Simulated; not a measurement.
# Ba2Zr2F11, r2SCAN: a self-consistent calculation at fixed positions

Program: an electronic-structure code (development build), plane waves with its own PAW datasets. The cell is a crystal's, with a point defect. It was generated, and needn't be a real material.

## Input

Lengths are in Å, energies in eV and positions fractional. Keys for the starting density, mixing and convergence are left out.

```yaml
crystal:
  lattice:
    - [3.689794, 5.75229, -0.238785]
    - [3.945497, -5.925227, -0.001007]
    - [0.172047, 0.115382, -5.529022]
  atoms:
    - { symbol: Ba, position: [0.250999, 0.741271, 0.544613] }
    - { symbol: Ba, position: [0.764896, 0.255795, 0.426259] }
    - { symbol: Zr, position: [0.255767, 0.239493, 0.02387] }
    - { symbol: Zr, position: [0.745615, 0.749453, 0.990762] }
    - { symbol: F, position: [0.429244, 0.572988, 0.839187] }
    - { symbol: F, position: [0.073055, 0.933789, 0.85583] }
    - { symbol: F, position: [0.576494, 0.439736, 0.153717] }
    - { symbol: F, position: [0.93227, 0.075756, 0.144766] }
    - { symbol: F, position: [0.666852, 0.913915, 0.745633] }
    - { symbol: F, position: [0.843013, 0.570842, 0.757528] }
    - { symbol: F, position: [0.930809, 0.664092, 0.245582] }
    - { symbol: F, position: [0.334852, 0.08459, 0.263191] }
    - { symbol: F, position: [0.169996, 0.415924, 0.251965] }
    - { symbol: F, position: [0.058036, 0.310093, 0.772483] }
    - { symbol: F, position: [0.424877, 0.177113, 0.74287] }
kpoints:
  mp_grid: { grid: [3, 3, 3], shift: [0.0, 0.5, 0.5] }
magnetization:
  spin_polarized: false
scf:
  occupations: { method: cold, width: 0.2346 }
  lower_state_search: "off"
hamiltonian:
  pseudopotentials: { kind: paw }
  xc: r2scan
basis:
  ecutwfc: 500
```

## Result

- Free energy: -29253.1412 eV per cell, -1950.2094 eV per atom (its zero depends on the PAW datasets)
- Energy extrapolated to zero smearing: -29253.1185 eV per cell
- Valence electrons: 121
- k-points at the start of the run: 14
- Spin: not polarised

Electrons near each atom are the smooth valence density's integral over a sphere (radii in Å: Ba 1.40, Zr 1.40, F 0.96). The spheres may overlap, only waves up to 11 Å⁻¹ are summed, and the values aren't ionic charges.

| Atom | Electrons |
|---|---|
| Ba 1 | 7.31 |
| Ba 2 | 7.33 |
| Zr 3 | 10.20 |
| Zr 4 | 9.97 |
| F 5 | 6.75 |
| F 6 | 6.78 |
| F 7 | 6.77 |
| F 8 | 6.80 |
| F 9 | 6.76 |
| F 10 | 6.75 |
| F 11 | 6.74 |
| F 12 | 6.78 |
| F 13 | 6.79 |
| F 14 | 6.73 |
| F 15 | 6.77 |

Long-wave Fourier components of the smooth valence density, as its integral over the cell times exp(-iG·r), in electrons:

| h k l | d, Å | Re | Im |
|---|---|---|---|
| 0 1 0 | 6.518 | -3.61 | -6.76 |
| 1 0 0 | 6.246 | 6.76 | -2.78 |
| 1 -1 0 | 5.830 | 20.0 | -6.09 |
| 0 0 1 | 5.517 | 21.0 | 4.79 |
| 1 0 1 | 4.299 | -0.92 | -4.38 |
| 0 1 1 | 4.276 | -9.21 | 3.21 |
| 0 1 -1 | 4.149 | 9.50 | -3.84 |
| 1 -1 1 | 4.097 | 27.2 | -0.21 |
| 1 0 -1 | 3.988 | 4.28 | 6.34 |
| 1 -1 -1 | 3.923 | 39.4 | -0.17 |
| 1 1 0 | 3.809 | -15.6 | 0.40 |
| 1 -2 0 | 3.529 | -2.37 | -0.96 |
| 2 -1 0 | 3.399 | -0.85 | 4.12 |
| 0 2 0 | 3.259 | -4.09 | -7.15 |

This state isn't known to be the ground state.
